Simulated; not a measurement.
# La2Al8Rh2, PBE: a self-consistent calculation at fixed positions

Program: an electronic-structure code (development build), plane waves with its own PAW datasets. The cell is a known structure type with other elements put in, then strained and with its atoms displaced. It was generated, and needn't be a real material.

## Input

Lengths are in Å, energies in eV and positions fractional. Keys for the starting density, mixing and convergence are left out.

```yaml
crystal:
  lattice:
    - [7.830641, 0.03497, -0.086565]
    - [0.018536, 4.1332, -0.024346]
    - [-0.078944, -0.041888, 7.234138]
  atoms:
    - { symbol: La, position: [0.264349, 0.024732, 0.385384] }
    - { symbol: La, position: [0.7629, 0.015937, 0.603026] }
    - { symbol: Al, position: [0.003796, 0.021229, 0.989144] }
    - { symbol: Al, position: [0.507538, 0.018015, 0.020561] }
    - { symbol: Al, position: [0.254088, 0.49939, 0.023264] }
    - { symbol: Al, position: [0.727781, 0.45898, 0.98668] }
    - { symbol: Rh, position: [0.248931, 0.001805, 0.81775] }
    - { symbol: Rh, position: [0.731104, 0.008388, 0.181852] }
    - { symbol: Al, position: [0.067805, 0.491643, 0.712681] }
    - { symbol: Al, position: [0.449457, 0.48748, 0.707549] }
    - { symbol: Al, position: [0.548416, 0.501572, 0.277885] }
    - { symbol: Al, position: [0.952704, 0.496913, 0.2992] }
kpoints:
  mp_grid: { grid: [3, 4, 3], shift: [0.5, 0.5, 0.5] }
magnetization:
  spin_polarized: false
scf:
  occupations: { method: fermi_dirac }
  lower_state_search: "off"
hamiltonian:
  pseudopotentials: { kind: paw }
  xc: pbe
basis:
  ecutwfc: 420
```

## Result

- Free energy: -29612.4700 eV per cell, -2467.7058 eV per atom (its zero depends on the PAW datasets)
- Energy extrapolated to zero smearing: -29612.4132 eV per cell
- Valence electrons: 80
- k-points at the start of the run: 18
- Spin: not polarised

Electrons near each atom are the smooth valence density's integral over a sphere (radii in Å: La 1.40, Al 1.40, Rh 1.40). The spheres may overlap, only waves up to 11 Å⁻¹ are summed, and the values aren't ionic charges.

| Atom | Electrons |
|---|---|
| La 1 | 8.26 |
| La 2 | 8.23 |
| Al 3 | 2.30 |
| Al 4 | 2.86 |
| Al 5 | 2.29 |
| Al 6 | 2.39 |
| Rh 7 | 16.60 |
| Rh 8 | 16.73 |
| Al 9 | 2.13 |
| Al 10 | 2.04 |
| Al 11 | 2.23 |
| Al 12 | 1.98 |

Long-wave Fourier components of the smooth valence density, as its integral over the cell times exp(-iG·r), in electrons:

| h k l | d, Å | Re | Im |
|---|---|---|---|
| 1 0 0 | 7.829 | -2.35 | -0.40 |
| 0 0 1 | 7.232 | 5.88 | -0.78 |
| 1 0 -1 | 5.371 | -19.9 | -3.13 |
| 1 0 1 | 5.255 | 17.6 | 2.61 |
| 0 1 0 | 4.133 | 33.6 | -3.34 |
| 2 0 0 | 3.914 | -33.3 | -1.89 |
| 1 1 0 | 3.668 | -0.80 | 0.26 |
| 1 -1 0 | 3.642 | -1.68 | -0.01 |
| 0 0 2 | 3.616 | -13.8 | -0.17 |
| 0 1 -1 | 3.606 | 3.65 | 0.49 |
| 0 1 1 | 3.571 | 2.56 | -0.01 |
| 2 0 -1 | 3.475 | -0.63 | -2.79 |
| 2 0 1 | 3.412 | -5.10 | -3.13 |
| 1 0 -2 | 3.311 | -24.9 | 0.04 |

This state isn't known to be the ground state.
